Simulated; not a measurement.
# Ti2O10Ca2, PBE: a self-consistent calculation at fixed positions

Program: an electronic-structure code (development build), plane waves with its own PAW datasets. The cell is a known structure type with other elements put in, at an estimated volume. It was generated, and needn't be a real material.

## Input

Lengths are in Å, energies in eV and positions fractional. Keys for the starting density, mixing and convergence are left out.

```yaml
crystal:
  lattice:
    - [2.750227, 3.131855, 3.298458]
    - [2.750227, -3.131855, 3.298458]
    - [3.098652, 0.0, -6.596916]
  atoms:
    - { symbol: Ti, position: [0.0, 0.0, 0.0] }
    - { symbol: Ti, position: [0.0, 0.0, 0.5] }
    - { symbol: O, position: [0.9096, 0.0904, 0.75] }
    - { symbol: O, position: [0.0904, 0.9096, 0.25] }
    - { symbol: O, position: [0.7118, 0.3104, 0.4691] }
    - { symbol: O, position: [0.6896, 0.2882, 0.0309] }
    - { symbol: O, position: [0.2882, 0.6896, 0.5309] }
    - { symbol: O, position: [0.3104, 0.7118, 0.9691] }
    - { symbol: O, position: [0.7505, 0.7917, 0.3818] }
    - { symbol: O, position: [0.2083, 0.2495, 0.1182] }
    - { symbol: O, position: [0.2495, 0.2083, 0.6182] }
    - { symbol: O, position: [0.7917, 0.7505, 0.8818] }
    - { symbol: Ca, position: [0.5418, 0.4582, 0.75] }
    - { symbol: Ca, position: [0.4582, 0.5418, 0.25] }
kpoints:
  mp_grid: { grid: [4, 4, 3], shift: [0.5, 0.5, 0.0] }
magnetization:
  spin_polarized: false
scf:
  occupations: { method: fermi_dirac, width: 0.0184 }
  lower_state_search: "off"
hamiltonian:
  pseudopotentials: { kind: paw }
  xc: pbe
basis:
  ecutwfc: 420
```

## Result

- Free energy: -14300.3878 eV per cell, -1021.4563 eV per atom (its zero depends on the PAW datasets)
- Energy extrapolated to zero smearing: -14300.3729 eV per cell
- Valence electrons: 104
- k-points at the start of the run: 16
- Spin: not polarised

Electrons near each atom are the smooth valence density's integral over a sphere (radii in Å: Ti 1.40, O 0.95, Ca 1.40). The spheres may overlap, only waves up to 11 Å⁻¹ are summed, and the values aren't ionic charges.

| Atom | Electrons |
|---|---|
| Ti 1 | 13.02 |
| Ti 2 | 13.02 |
| O 3 | 5.61 |
| O 4 | 5.61 |
| O 5 | 5.52 |
| O 6 | 5.52 |
| O 7 | 5.52 |
| O 8 | 5.52 |
| O 9 | 5.53 |
| O 10 | 5.53 |
| O 11 | 5.53 |
| O 12 | 5.53 |
| Ca 13 | 9.04 |
| Ca 14 | 9.04 |

Long-wave Fourier components of the smooth valence density, as its integral over the cell times exp(-iG·r), in electrons:

| h k l | d, Å | Re | Im |
|---|---|---|---|
| 0 1 0 | 4.880 | 9.42 | 0.00 |
| 1 0 0 | 4.880 | 9.42 | 0.00 |
| 0 1 -1 | 4.542 | -6.02 | 0.00 |
| 1 0 -1 | 4.542 | 6.02 | 0.00 |
| 1 1 0 | 3.892 | 41.3 | 0.00 |
| 0 1 1 | 3.506 | 4.23 | 0.00 |
| 1 0 1 | 3.506 | -4.23 | 0.00 |
| 0 0 2 | 3.302 | 12.6 | 0.00 |
| 1 1 -2 | 3.299 | 13.2 | 0.00 |
| 0 1 -2 | 3.150 | 31.7 | 0.00 |
| 1 0 -2 | 3.150 | 31.7 | 0.00 |
| 1 -1 0 | 3.132 | 31.6 | 0.00 |
| 1 -1 1 | 2.830 | -1.22 | 0.00 |
| 1 -1 -1 | 2.830 | 1.22 | 0.00 |

This state isn't known to be the ground state.
